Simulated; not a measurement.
# InGe2Au2, PBE: a self-consistent calculation at fixed positions

Program: an electronic-structure code (development build), plane waves with its own PAW datasets. The cell is a known structure type with other elements put in, then strained and with its atoms displaced. It was generated, and needn't be a real material.

## Input

Lengths are in Å, energies in eV and positions fractional. Keys for the starting density, mixing and convergence are left out.

```yaml
crystal:
  lattice:
    - [0.027435, 4.316213, 0.002563]
    - [4.189341, 0.027435, -0.009963]
    - [2.120185, 2.168789, -5.054274]
  atoms:
    - { symbol: In, position: [0.996696, 0.010785, 0.978611] }
    - { symbol: Ge, position: [0.401296, 0.375367, 0.220491] }
    - { symbol: Ge, position: [0.610906, 0.613914, 0.783658] }
    - { symbol: Au, position: [0.744857, 0.253971, 0.509443] }
    - { symbol: Au, position: [0.224977, 0.78053, 0.48545] }
kpoints:
  mp_grid: { grid: [5, 5, 4], shift: [0.0, 0.0, 0.5] }
magnetization:
  spin_polarized: false
scf:
  occupations: { method: fermi_dirac }
  lower_state_search: "off"
hamiltonian:
  pseudopotentials: { kind: paw }
  xc: pbe
basis:
  ecutwfc: 420
```

## Result

- Free energy: -40484.9954 eV per cell, -8096.9991 eV per atom (its zero depends on the PAW datasets)
- Energy extrapolated to zero smearing: -40484.9689 eV per cell
- Valence electrons: 79
- k-points at the start of the run: 50
- Spin: not polarised

Electrons near each atom are the smooth valence density's integral over a sphere (radii in Å: In 1.40, Ge 1.40, Au 1.40). The spheres may overlap, only waves up to 11 Å⁻¹ are summed, and the values aren't ionic charges.

| Atom | Electrons |
|---|---|
| In 1 | 11.39 |
| Ge 2 | 13.42 |
| Ge 3 | 13.38 |
| Au 4 | 18.09 |
| Au 5 | 18.09 |

Long-wave Fourier components of the smooth valence density, as its integral over the cell times exp(-iG·r), in electrons:

| h k l | d, Å | Re | Im |
|---|---|---|---|
| 0 0 1 | 5.051 | -16.5 | 0.81 |
| 1 0 0 | 3.971 | -6.47 | 1.03 |
| 1 0 1 | 3.967 | -11.4 | 1.84 |
| 0 1 1 | 3.876 | -8.91 | 0.26 |
| 0 1 0 | 3.863 | -4.59 | -1.40 |
| 1 1 1 | 3.026 | 3.39 | 0.26 |
| 1 -1 0 | 2.987 | 4.01 | -5.40 |
| 1 0 -1 | 2.656 | 14.9 | -0.93 |
| 1 0 2 | 2.653 | 19.6 | 1.91 |
| 0 1 2 | 2.630 | 12.4 | 1.49 |
| 0 1 -1 | 2.618 | 12.5 | -0.49 |
| 1 1 2 | 2.598 | 30.6 | 1.67 |
| 1 1 0 | 2.593 | 29.6 | -0.60 |
| 1 -1 -1 | 2.576 | 31.2 | 3.16 |

This state isn't known to be the ground state.
